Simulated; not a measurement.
# Bi2LaSi2, PBE: a self-consistent calculation at fixed positions

Program: an electronic-structure code (development build), plane waves with its own PAW datasets. The cell is a known structure type with other elements put in, then strained and with its atoms displaced. It was generated, and needn't be a real material.

## Input

Lengths are in Å, energies in eV and positions fractional. Keys for the starting density, mixing and convergence are left out.

```yaml
crystal:
  lattice:
    - [0.008196, 4.76772, -0.057615]
    - [4.772251, 0.008196, 0.008545]
    - [2.379259, 2.46189, -6.034704]
  atoms:
    - { symbol: Bi, position: [0.820997, 0.291616, 0.495229] }
    - { symbol: Bi, position: [0.218498, 0.716821, 0.494219] }
    - { symbol: La, position: [0.979079, 0.014613, 0.998983] }
    - { symbol: Si, position: [0.324907, 0.360568, 0.273932] }
    - { symbol: Si, position: [0.592327, 0.648723, 0.775304] }
kpoints:
  mp_grid: { grid: [4, 4, 3], shift: [0.5, 0.5, 0.5] }
magnetization:
  spin_polarized: false
scf:
  occupations: { method: gaussian, width: 0.0675 }
  lower_state_search: "off"
hamiltonian:
  pseudopotentials: { kind: paw }
  xc: pbe
basis:
  ecutwfc: 420
```

## Result

- Free energy: -32311.6208 eV per cell, -6462.3242 eV per atom (its zero depends on the PAW datasets)
- Energy extrapolated to zero smearing: -32311.6148 eV per cell
- Valence electrons: 49
- k-points at the start of the run: 24
- Spin: not polarised

Electrons near each atom are the smooth valence density's integral over a sphere (radii in Å: Bi 1.40, La 1.40, Si 1.40). The spheres may overlap, only waves up to 11 Å⁻¹ are summed, and the values aren't ionic charges.

| Atom | Electrons |
|---|---|
| Bi 1 | 13.15 |
| Bi 2 | 13.01 |
| La 3 | 8.10 |
| Si 4 | 3.50 |
| Si 5 | 3.05 |

Long-wave Fourier components of the smooth valence density, as its integral over the cell times exp(-iG·r), in electrons:

| h k l | d, Å | Re | Im |
|---|---|---|---|
| 0 0 1 | 6.009 | -16.7 | -0.77 |
| 1 0 1 | 4.468 | -3.90 | 1.17 |
| 0 1 0 | 4.441 | -1.42 | -0.39 |
| 0 1 1 | 4.430 | 8.02 | 0.15 |
| 1 0 0 | 4.394 | 10.2 | -0.74 |
| 1 1 1 | 3.378 | -7.43 | 2.20 |
| 1 -1 0 | 3.367 | -10.3 | 3.57 |
| 1 0 2 | 3.104 | 10.9 | 0.25 |
| 0 1 -1 | 3.074 | 9.62 | -0.39 |
| 0 1 2 | 3.063 | 1.54 | -0.96 |
| 1 0 -1 | 3.030 | 0.57 | 1.96 |
| 0 0 2 | 3.004 | 17.7 | 1.81 |
| 1 1 2 | 2.963 | 17.3 | -1.00 |
| 1 -1 1 | 2.962 | 19.1 | -0.19 |

This state isn't known to be the ground state.
